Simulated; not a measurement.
# Au4Cs3, BLYP: a self-consistent calculation at fixed positions

Program: an electronic-structure code (development build), plane waves with its own PAW datasets. The cell is a crystal's, with a point defect. It was generated, and needn't be a real material.

## Input

Lengths are in Å, energies in eV and positions fractional. Keys for the starting density, mixing and convergence are left out.

```yaml
crystal:
  lattice:
    - [4.461882, 4.581256, -4.243953]
    - [-4.26281, 4.242478, 4.104247]
    - [4.365025, 0.029683, 4.17678]
  atoms:
    - { symbol: Au, position: [0.960601, 0.973851, 0.926786] }
    - { symbol: Au, position: [0.490291, 0.499328, 0.030013] }
    - { symbol: Au, position: [0.716443, 0.269758, 0.538702] }
    - { symbol: Au, position: [0.247261, 0.73757, 0.476566] }
    - { symbol: Cs, position: [0.709004, 0.739296, 0.519752] }
    - { symbol: Cs, position: [0.516729, 0.991309, 0.021064] }
    - { symbol: Cs, position: [0.991165, 0.507731, 0.047531] }
kpoints:
  mp_grid: { grid: [3, 3, 3], shift: [0.0, 0.5, 0.5] }
magnetization:
  spin_polarized: false
scf:
  occupations: { method: fermi_dirac }
  lower_state_search: "off"
hamiltonian:
  pseudopotentials: { kind: paw }
  xc: blyp
basis:
  ecutwfc: 420
```

## Result

- Free energy: -69773.9252 eV per cell, -9967.7036 eV per atom (its zero depends on the PAW datasets)
- Energy extrapolated to zero smearing: -69773.8541 eV per cell
- Valence electrons: 103
- k-points at the start of the run: 14
- Spin: not polarised

Electrons near each atom are the smooth valence density's integral over a sphere (radii in Å: Au 1.40, Cs 1.40). The spheres may overlap, only waves up to 11 Å⁻¹ are summed, and the values aren't ionic charges.

| Atom | Electrons |
|---|---|
| Au 1 | 17.73 |
| Au 2 | 17.70 |
| Au 3 | 17.72 |
| Au 4 | 17.70 |
| Cs 5 | 6.69 |
| Cs 6 | 6.68 |
| Cs 7 | 6.68 |

Long-wave Fourier components of the smooth valence density, as its integral over the cell times exp(-iG·r), in electrons:

| h k l | d, Å | Re | Im |
|---|---|---|---|
| 1 0 0 | 7.307 | -5.66 | 10.9 |
| 0 1 0 | 6.935 | -4.20 | 10.5 |
| 0 0 1 | 6.035 | 4.81 | 3.93 |
| 1 -1 0 | 6.025 | -5.58 | -0.55 |
| 1 0 1 | 4.731 | -5.96 | 6.51 |
| 0 1 -1 | 4.596 | -2.20 | -13.0 |
| 1 0 -1 | 4.580 | 10.6 | -8.80 |
| 0 1 1 | 4.511 | 6.32 | 7.32 |
| 1 1 0 | 4.407 | 43.9 | 8.35 |
| 1 -1 1 | 4.360 | 42.8 | 10.6 |
| 1 -1 -1 | 4.174 | 40.8 | -0.14 |
| 2 -1 0 | 3.733 | 5.19 | 6.97 |
| 2 0 0 | 3.654 | 4.02 | -0.34 |
| 1 -2 0 | 3.582 | 8.42 | -3.12 |

This state isn't known to be the ground state.
